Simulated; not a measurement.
# V2Rb2Br6, PBE: a self-consistent calculation at fixed positions

Program: an electronic-structure code (development build), plane waves with its own PAW datasets. The cell is strained, with displaced atoms. It was generated, and needn't be a real material.

## Input

Lengths are in Å, energies in eV and positions fractional. Keys for the starting density, mixing and convergence are left out.

```yaml
crystal:
  lattice:
    - [7.429221, 0.188452, -0.012959]
    - [-3.551406, 6.387231, -0.132947]
    - [-0.010985, -0.136481, 6.227667]
  atoms:
    - { symbol: V, position: [0.00485, 0.003204, 0.991078] }
    - { symbol: V, position: [0.01378, 0.007277, 0.493736] }
    - { symbol: Rb, position: [0.35315, 0.673385, 0.750713] }
    - { symbol: Rb, position: [0.653899, 0.316238, 0.242886] }
    - { symbol: Br, position: [0.18041, 0.372729, 0.259398] }
    - { symbol: Br, position: [0.832995, 0.168845, 0.746321] }
    - { symbol: Br, position: [0.681609, 0.843443, 0.260674] }
    - { symbol: Br, position: [0.828715, 0.659354, 0.758366] }
    - { symbol: Br, position: [0.162494, 0.832451, 0.24889] }
    - { symbol: Br, position: [0.323981, 0.168148, 0.742075] }
kpoints:
  mp_grid: { grid: [3, 3, 3], shift: [0.5, 0.0, 0.5] }
magnetization:
  spin_polarized: false
scf:
  occupations: { method: fermi_dirac }
  lower_state_search: "off"
hamiltonian:
  pseudopotentials: { kind: paw }
  xc: pbe
basis:
  ecutwfc: 420
```

## Result

- Free energy: -29068.3628 eV per cell, -2906.8363 eV per atom (its zero depends on the PAW datasets)
- Energy extrapolated to zero smearing: -29068.0776 eV per cell
- Valence electrons: 86
- k-points at the start of the run: 14
- Spin: not polarised

Electrons near each atom are the smooth valence density's integral over a sphere (radii in Å: V 1.40, Rb 1.40, Br 1.40). The spheres may overlap, only waves up to 11 Å⁻¹ are summed, and the values aren't ionic charges.

| Atom | Electrons |
|---|---|
| V 1 | 11.86 |
| V 2 | 11.94 |
| Rb 3 | 7.43 |
| Rb 4 | 7.43 |
| Br 5 | 6.07 |
| Br 6 | 6.12 |
| Br 7 | 6.12 |
| Br 8 | 6.09 |
| Br 9 | 6.14 |
| Br 10 | 6.14 |

Long-wave Fourier components of the smooth valence density, as its integral over the cell times exp(-iG·r), in electrons:

| h k l | d, Å | Re | Im |
|---|---|---|---|
| 1 0 0 | 6.583 | 20.8 | -1.13 |
| 0 1 0 | 6.471 | 21.4 | -0.48 |
| 1 -1 0 | 6.303 | 21.5 | 0.20 |
| 0 0 1 | 6.223 | -0.46 | 0.20 |
| 0 1 -1 | 4.586 | 1.56 | 0.28 |
| 1 0 -1 | 4.577 | -1.58 | 1.13 |
| 1 -1 1 | 4.472 | -2.67 | 0.78 |
| 1 0 1 | 4.470 | 1.71 | 1.01 |
| 0 1 1 | 4.391 | -2.36 | 0.76 |
| 1 -1 -1 | 4.386 | 1.89 | -1.91 |
| 1 1 0 | 3.814 | 21.6 | -0.09 |
| 2 -1 0 | 3.711 | 21.2 | -2.35 |
| 1 -2 0 | 3.651 | 21.4 | -1.86 |
| 1 1 -1 | 3.310 | -3.20 | 0.69 |

This state isn't known to be the ground state.
